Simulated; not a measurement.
# PdNiO2, PBE +U: a self-consistent calculation at fixed positions

Program: an electronic-structure code (development build), plane waves with its own PAW datasets. The cell is a known structure type with other elements put in, then strained and with its atoms displaced. It was generated, and needn't be a real material.

## Input

Lengths are in Å, energies in eV and positions fractional. Keys for the starting density, mixing and convergence are left out.

```yaml
crystal:
  lattice:
    - [1.468598, 2.410724, -0.021151]
    - [-1.472015, 2.412698, 0.07]
    - [-0.189814, -1.548725, 5.885052]
  atoms:
    - { symbol: Pd, position: [0.991596, 0.129665, 0.028484] }
    - { symbol: Ni, position: [0.488951, 0.559592, 0.515447] }
    - { symbol: O, position: [0.092804, 0.100197, 0.330476] }
    - { symbol: O, position: [0.902883, 0.836781, 0.649342] }
kpoints:
  mp_grid: { grid: [7, 7, 3], shift: [0.5, 0.0, 0.5] }
magnetization:
  spin_polarized: true
scf:
  occupations: { method: fermi_dirac }
hamiltonian:
  pseudopotentials: { kind: paw }
  xc: pbe
  hubbard:
    projectors: all-electron-ortho-atomic
    sites: [{ species: Ni, l: d, u_eff: 4.62 }]
basis:
  ecutwfc: 420
```

## Result

- Free energy: -13941.3864 eV per cell, -3485.3466 eV per atom (its zero depends on the PAW datasets)
- Energy extrapolated to zero smearing: -13941.3599 eV per cell
- Valence electrons: 48
- k-points at the start of the run: 74
- Spin: collinear
- Total spin moment of the cell: about 1.0 μB

Electrons near each atom are the smooth valence density's integral over a sphere (radii in Å: Pd 1.40, Ni 1.38, O 0.95). The spheres may overlap, only waves up to 11 Å⁻¹ are summed, and the values aren't ionic charges. The spin moments are the program's own, from other spheres that don't overlap.

| Atom | Electrons | Spin moment, μB |
|---|---|---|
| Pd 1 | 17.53 | -0.04 |
| Ni 2 | 19.24 | 1.06 |
| O 3 | 5.80 | -0.10 |
| O 4 | 5.83 | -0.01 |

Eigenvalues of the Hubbard occupation matrices (spin up; spin down):

- Ni 2 3d: 0.82 0.90 0.99 0.99 0.99; 0.28 0.32 0.98 0.99 0.99

Long-wave Fourier components of the smooth valence density, as its integral over the cell times exp(-iG·r), in electrons:

| h k l | d, Å | Re | Im |
|---|---|---|---|
| 0 0 1 | 5.892 | -6.73 | -1.59 |
| 0 0 2 | 2.946 | 20.2 | -7.08 |
| 0 1 0 | 2.506 | 0.44 | -1.57 |
| 1 0 0 | 2.468 | 3.76 | -0.23 |
| 1 0 -1 | 2.440 | 21.3 | 4.13 |
| 1 1 -1 | 2.383 | 1.61 | -1.83 |
| 0 1 -1 | 2.373 | 20.7 | -8.46 |
| 1 1 0 | 2.338 | 18.7 | -9.47 |
| 0 1 1 | 2.244 | 8.24 | -14.2 |
| 1 0 1 | 2.141 | 13.1 | -1.80 |
| 1 1 -2 | 2.099 | 12.0 | -4.85 |
| 1 0 -2 | 2.089 | -8.64 | 0.98 |
| 1 1 1 | 2.011 | -10.6 | -3.44 |
| 0 1 -2 | 1.986 | -9.22 | -1.79 |

This state isn't known to be the ground state.
